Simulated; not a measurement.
# S4Sb4I4, PBE: a self-consistent calculation at fixed positions

Program: an electronic-structure code (development build), plane waves with its own PAW datasets. The cell is a slab in vacuum. It was generated, and needn't be a real material.

## Input

Lengths are in Å, energies in eV and positions fractional. Keys for the starting density, mixing and convergence are left out.

```yaml
crystal:
  lattice:
    - [9.809824, 0.0, 0.0]
    - [-0.489919, 10.413374, 0.0]
    - [0.0, 0.0, 12.641801]
  atoms:
    - { symbol: S, position: [0.825182, 0.055186, 0.026274] }
    - { symbol: S, position: [0.996169, 0.977156, 0.266054] }
    - { symbol: S, position: [0.233951, 0.473354, 0.174961] }
    - { symbol: S, position: [0.591185, 0.562029, 0.120675] }
    - { symbol: Sb, position: [0.053464, 0.136727, 0.106463] }
    - { symbol: Sb, position: [0.766894, 0.893329, 0.182134] }
    - { symbol: Sb, position: [0.463194, 0.404565, 0.256056] }
    - { symbol: Sb, position: [0.35515, 0.627401, 0.040858] }
    - { symbol: I, position: [0.377126, 0.850229, 0.217938] }
    - { symbol: I, position: [0.453086, 0.177528, 0.070328] }
    - { symbol: I, position: [0.964449, 0.681163, 0.077425] }
    - { symbol: I, position: [0.859742, 0.345302, 0.221741] }
kpoints:
  mp_grid: { grid: [2, 2, 1], shift: [0.5, 0.5, 0.0] }
magnetization:
  spin_polarized: false
scf:
  occupations: { method: fermi_dirac }
  lower_state_search: "off"
hamiltonian:
  pseudopotentials: { kind: paw }
  xc: pbe
basis:
  ecutwfc: 420
```

## Result

- Free energy: -59596.7600 eV per cell, -4966.3967 eV per atom (its zero depends on the PAW datasets)
- Energy extrapolated to zero smearing: -59596.7321 eV per cell
- Valence electrons: 152
- k-points at the start of the run: 2
- Spin: not polarised

Electrons near each atom are the smooth valence density's integral over a sphere (radii in Å: S 1.32, Sb 1.40, I 1.40). The spheres may overlap, only waves up to 11 Å⁻¹ are summed, and the values aren't ionic charges.

| Atom | Electrons |
|---|---|
| S 1 | 5.13 |
| S 2 | 5.11 |
| S 3 | 5.12 |
| S 4 | 5.08 |
| Sb 5 | 12.77 |
| Sb 6 | 12.76 |
| Sb 7 | 12.77 |
| Sb 8 | 12.79 |
| I 9 | 14.99 |
| I 10 | 14.99 |
| I 11 | 14.99 |
| I 12 | 14.99 |

Long-wave Fourier components of the smooth valence density, as its integral over the cell times exp(-iG·r), in electrons:

| h k l | d, Å | Re | Im |
|---|---|---|---|
| 0 0 1 | 12.642 | 78.1 | -103 |
| 0 1 0 | 10.413 | -0.31 | 0.19 |
| 1 0 0 | 9.799 | -4.26 | -2.12 |
| 0 1 1 | 8.038 | -0.73 | 4.61 |
| 0 1 -1 | 8.038 | 4.18 | 4.10 |
| 1 0 1 | 7.745 | 3.86 | -1.41 |
| 1 0 -1 | 7.745 | -1.31 | -7.95 |
| 1 -1 0 | 7.310 | 6.22 | 6.78 |
| 1 1 0 | 6.974 | 17.0 | 8.71 |
| 1 -1 1 | 6.328 | 9.41 | -1.51 |
| 1 -1 -1 | 6.328 | -1.99 | 5.55 |
| 0 0 2 | 6.321 | -19.8 | -72.2 |
| 1 1 1 | 6.107 | -2.05 | 1.12 |
| 1 1 -1 | 6.107 | 4.61 | 26.0 |

This state isn't known to be the ground state.
